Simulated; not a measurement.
# BiRb5, HSE06: a self-consistent calculation at fixed positions

Program: an electronic-structure code (development build), plane waves with its own PAW datasets. The cell is a known structure type with other elements put in, at an estimated volume. It was generated, and needn't be a real material.

## Input

Lengths are in Å, energies in eV and positions fractional. Keys for the starting density, mixing and convergence are left out.

```yaml
crystal:
  lattice:
    - [3.740651, 6.478993, 0.0]
    - [-3.740651, 6.478993, 0.0]
    - [0.0, 0.0, 5.805579]
  atoms:
    - { symbol: Bi, position: [0.0, 0.0, 0.0] }
    - { symbol: Rb, position: [0.5, 0.5, 0.5] }
    - { symbol: Rb, position: [0.5, 0.0, 0.5] }
    - { symbol: Rb, position: [0.0, 0.5, 0.5] }
    - { symbol: Rb, position: [0.3333, 0.3334, 0.0] }
    - { symbol: Rb, position: [0.6666, 0.6667, 0.0] }
kpoints:
  mp_grid: { grid: [2, 2, 2], shift: [0, 0, 0] }
magnetization:
  spin_polarized: false
scf:
  occupations: { method: methfessel_paxton, width: 0.0855 }
hamiltonian:
  pseudopotentials: { kind: paw }
  xc: hse06
basis:
  ecutwfc: 420
```

## Result

The hybrid ran on the mesh above. Its free energy and density were then corrected to a 3×3×3 mesh, by adding the change that a PBE run showed between the two meshes.

- Free energy: -28746.4868 eV per cell, -4791.0811 eV per atom (its zero depends on the PAW datasets)
- Valence electrons: 60
- k-points at the start of the run: 6
- Spin: not polarised

Electrons near each atom are the smooth valence density's integral over a sphere (radii in Å: Bi 1.40, Rb 1.40). The spheres may overlap, only waves up to 11 Å⁻¹ are summed, and the values aren't ionic charges.

| Atom | Electrons |
|---|---|
| Bi 1 | 12.73 |
| Rb 2 | 7.49 |
| Rb 3 | 7.49 |
| Rb 4 | 7.49 |
| Rb 5 | 7.49 |
| Rb 6 | 7.49 |

Long-wave Fourier components of the smooth valence density, as its integral over the cell times exp(-iG·r), in electrons:

| h k l | d, Å | Re | Im |
|---|---|---|---|
| 0 1 0 | 6.479 | -1.25 | 0.00 |
| 1 0 0 | 6.479 | -1.25 | 0.00 |
| 1 1 0 | 6.479 | -1.25 | 0.00 |
| 0 0 1 | 5.806 | 5.57 | 0.00 |
| 0 1 1 | 4.324 | 10.8 | 0.00 |
| 0 1 -1 | 4.324 | 10.8 | 0.00 |
| 1 0 1 | 4.324 | 10.8 | 0.00 |
| 1 0 -1 | 4.324 | 10.8 | 0.00 |
| 1 1 1 | 4.324 | 10.8 | 0.00 |
| 1 1 -1 | 4.324 | 10.8 | 0.00 |
| 1 -1 0 | 3.741 | 15.0 | 0.01 |
| 1 2 0 | 3.741 | 15.0 | 0.00 |
| 2 1 0 | 3.741 | 15.0 | 0.00 |
| 0 2 0 | 3.240 | 17.3 | 0.00 |

This state isn't known to be the ground state.
